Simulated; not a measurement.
# Pt2Pd4, HSE06: a self-consistent calculation at fixed positions

Program: an electronic-structure code (development build), plane waves with its own PAW datasets. The cell is a known structure type with other elements put in, at an estimated volume. It was generated, and needn't be a real material.

## Input

Lengths are in Å, energies in eV and positions fractional. Keys for the starting density, mixing and convergence are left out.

```yaml
crystal:
  lattice:
    - [0.0, 3.562793, 3.562793]
    - [3.562793, 0.0, 3.562793]
    - [3.562793, 3.562793, 0.0]
  atoms:
    - { symbol: Pt, position: [0.0, 0.0, 0.0] }
    - { symbol: Pt, position: [0.25, 0.25, 0.25] }
    - { symbol: Pd, position: [0.625, 0.625, 0.625] }
    - { symbol: Pd, position: [0.125, 0.625, 0.625] }
    - { symbol: Pd, position: [0.625, 0.625, 0.125] }
    - { symbol: Pd, position: [0.625, 0.125, 0.625] }
kpoints:
  mp_grid: { grid: [3, 3, 3], shift: [0, 0, 0] }
magnetization:
  spin_polarized: false
scf:
  occupations: { method: fermi_dirac }
hamiltonian:
  pseudopotentials: { kind: paw }
  xc: hse06
basis:
  ecutwfc: 420
```

## Result

The hybrid ran on the mesh above. Its free energy and density were then corrected to a 5×5×5 mesh, by adding the change that a PBE run showed between the two meshes.

- Free energy: -52949.2352 eV per cell, -8824.8725 eV per atom (its zero depends on the PAW datasets)
- Valence electrons: 108
- k-points at the start of the run: 4
- Spin: not polarised

Electrons near each atom are the smooth valence density's integral over a sphere (radii in Å: Pt 1.40, Pd 1.40). The spheres may overlap, only waves up to 11 Å⁻¹ are summed, and the values aren't ionic charges.

| Atom | Electrons |
|---|---|
| Pt 1 | 16.79 |
| Pt 2 | 16.79 |
| Pd 3 | 17.62 |
| Pd 4 | 17.62 |
| Pd 5 | 17.62 |
| Pd 6 | 17.62 |

Long-wave Fourier components of the smooth valence density, as its integral over the cell times exp(-iG·r), in electrons:

| h k l | d, Å | Re | Im |
|---|---|---|---|
| 0 1 0 | 4.114 | -6.32 | 6.32 |
| 1 0 0 | 4.114 | -6.32 | 6.32 |
| 0 0 1 | 4.114 | -6.32 | 6.32 |
| 1 1 1 | 4.114 | -6.32 | -6.32 |
| 1 2 1 | 2.519 | 18.0 | 0.00 |
| 2 1 1 | 2.519 | 18.0 | 0.00 |
| 0 1 -1 | 2.519 | 18.0 | 0.00 |
| 1 0 -1 | 2.519 | 18.0 | 0.00 |
| 1 1 2 | 2.519 | 18.0 | 0.00 |
| 1 -1 0 | 2.519 | 18.0 | 0.00 |
| 0 2 1 | 2.148 | 18.8 | 18.8 |
| 1 2 0 | 2.148 | 18.8 | 18.8 |
| 1 -1 1 | 2.148 | 18.8 | -18.8 |
| 1 -1 -1 | 2.148 | 18.8 | 18.8 |

This state isn't known to be the ground state.
